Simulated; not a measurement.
# LiSn3Pd, HSE06: a self-consistent calculation at fixed positions

Program: an electronic-structure code (development build), plane waves with its own PAW datasets. The cell is a known structure type with other elements put in, at an estimated volume. It was generated, and needn't be a real material.

## Input

Lengths are in Å, energies in eV and positions fractional. Keys for the starting density, mixing and convergence are left out.

```yaml
crystal:
  lattice:
    - [0.0, 4.65559293, 0.0]
    - [4.65559293, 0.0, 0.0]
    - [2.32779697, 2.32779697, -5.91836606]
  atoms:
    - { symbol: Li, position: [0.626, 0.626, 0.748], spin: 0.0 }
    - { symbol: Sn, position: [0.752, 0.252, 0.496], spin: 0.0 }
    - { symbol: Sn, position: [0.252, 0.752, 0.496], spin: 0.0 }
    - { symbol: Pd, position: [0.0, 0.0, 0.0], spin: 1.0 }
    - { symbol: Sn, position: [0.391, 0.391, 0.218], spin: 0.0 }
kpoints:
  mp_grid: { grid: [3, 3, 2], shift: [0, 0, 0] }
magnetization:
  spin_polarized: true
scf:
  occupations: { method: fermi_dirac, width: 0.0102 }
hamiltonian:
  pseudopotentials: { kind: paw }
  xc: hse06
basis:
  ecutwfc: 420
```

## Result

The hybrid ran on the mesh above. Its free energy and density were then corrected to a 4×4×3 mesh, by adding the change that a PBE run showed between the two meshes.

- Free energy: -25263.3985 eV per cell, -5052.6797 eV per atom (its zero depends on the PAW datasets)
- Valence electrons: 63
- k-points at the start of the run: 8
- Spin: collinear
- Total spin moment of the cell: about 0.0 μB

Electrons near each atom are the smooth valence density's integral over a sphere (radii in Å: Li 1.40, Sn 1.40, Pd 1.40). The spheres may overlap, only waves up to 11 Å⁻¹ are summed, and the values aren't ionic charges. The spin moments are the program's own, from other spheres that don't overlap.

| Atom | Electrons | Spin moment, μB |
|---|---|---|
| Li 1 | 2.76 | 0.00 |
| Sn 2 | 12.21 | 0.00 |
| Sn 3 | 12.21 | 0.00 |
| Pd 4 | 16.96 | 0.05 |
| Sn 5 | 12.27 | 0.02 |

Long-wave Fourier components of the smooth valence density, as its integral over the cell times exp(-iG·r), in electrons:

| h k l | d, Å | Re | Im |
|---|---|---|---|
| 0 0 1 | 5.918 | -5.28 | -9.67 |
| 0 1 0 | 4.332 | 4.89 | -4.99 |
| 0 1 1 | 4.332 | 4.88 | 4.99 |
| 1 0 0 | 4.332 | 4.89 | -4.99 |
| 1 0 1 | 4.332 | 4.88 | 4.99 |
| 1 -1 0 | 3.292 | 5.76 | 0.00 |
| 1 1 1 | 3.292 | 5.76 | 0.00 |
| 0 1 -1 | 3.010 | 16.9 | -5.97 |
| 1 0 -1 | 3.010 | 16.9 | -5.97 |
| 0 1 2 | 3.010 | 16.9 | 5.96 |
| 1 0 2 | 3.010 | 16.9 | 5.96 |
| 0 0 2 | 2.959 | 18.5 | -2.40 |
| 1 1 0 | 2.877 | 28.5 | 5.53 |
| 1 1 2 | 2.877 | 28.5 | -5.53 |

This state isn't known to be the ground state.
